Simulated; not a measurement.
# Rh2N, PBE0: a self-consistent calculation at fixed positions

Program: an electronic-structure code (development build), plane waves with its own PAW datasets. The cell is a known structure type with other elements put in, at an estimated volume. It was generated, and needn't be a real material.

## Input

Lengths are in Å, energies in eV and positions fractional. Keys for the starting density, mixing and convergence are left out.

```yaml
crystal:
  lattice:
    - [1.496115, 2.591347, 0.0]
    - [-1.496115, 2.591347, 0.0]
    - [-1.496115, 0.86378, 5.217078]
  atoms:
    - { symbol: Rh, position: [0.26631, 0.46738, 0.79893] }
    - { symbol: Rh, position: [0.73369, 0.53262, 0.20107] }
    - { symbol: "N", position: [0.0, 0.0, 0.9999] }
kpoints:
  mp_grid: { grid: [5, 5, 2], shift: [0, 0, 0] }
magnetization:
  spin_polarized: false
scf:
  occupations: { method: cold, width: 0.0121 }
hamiltonian:
  pseudopotentials: { kind: paw }
  xc: pbe0
basis:
  ecutwfc: 420
```

## Result

The hybrid ran on the mesh above. Its free energy and density were then corrected to a 7×7×4 mesh, by adding the change that a PBE run showed between the two meshes.

- Free energy: -13189.5733 eV per cell, -4396.5244 eV per atom (its zero depends on the PAW datasets)
- Valence electrons: 39
- k-points at the start of the run: 18
- Spin: not polarised

Electrons near each atom are the smooth valence density's integral over a sphere (radii in Å: Rh 1.40, N 1.02). The spheres may overlap, only waves up to 11 Å⁻¹ are summed, and the values aren't ionic charges.

| Atom | Electrons |
|---|---|
| Rh 1 | 16.60 |
| Rh 2 | 16.60 |
| N 3 | 5.11 |

Long-wave Fourier components of the smooth valence density, as its integral over the cell times exp(-iG·r), in electrons:

| h k l | d, Å | Re | Im |
|---|---|---|---|
| 0 0 1 | 5.217 | 12.9 | 0.00 |
| 0 0 2 | 2.608 | -12.3 | 0.00 |
| 1 0 0 | 2.557 | 0.92 | 0.00 |
| 1 1 0 | 2.557 | 0.92 | 0.00 |
| 0 1 1 | 2.557 | 0.93 | 0.00 |
| 0 1 0 | 2.460 | -14.6 | 0.00 |
| 1 0 -1 | 2.460 | -14.6 | 0.00 |
| 1 1 1 | 2.460 | -14.6 | 0.00 |
| 1 0 1 | 2.160 | 16.0 | 0.00 |
| 1 1 -1 | 2.160 | 16.0 | 0.00 |
| 0 1 2 | 2.160 | 16.0 | 0.00 |
| 0 1 -1 | 1.996 | -4.75 | 0.00 |
| 1 0 -2 | 1.996 | -4.74 | 0.00 |
| 1 1 2 | 1.996 | -4.74 | 0.00 |

This state isn't known to be the ground state.
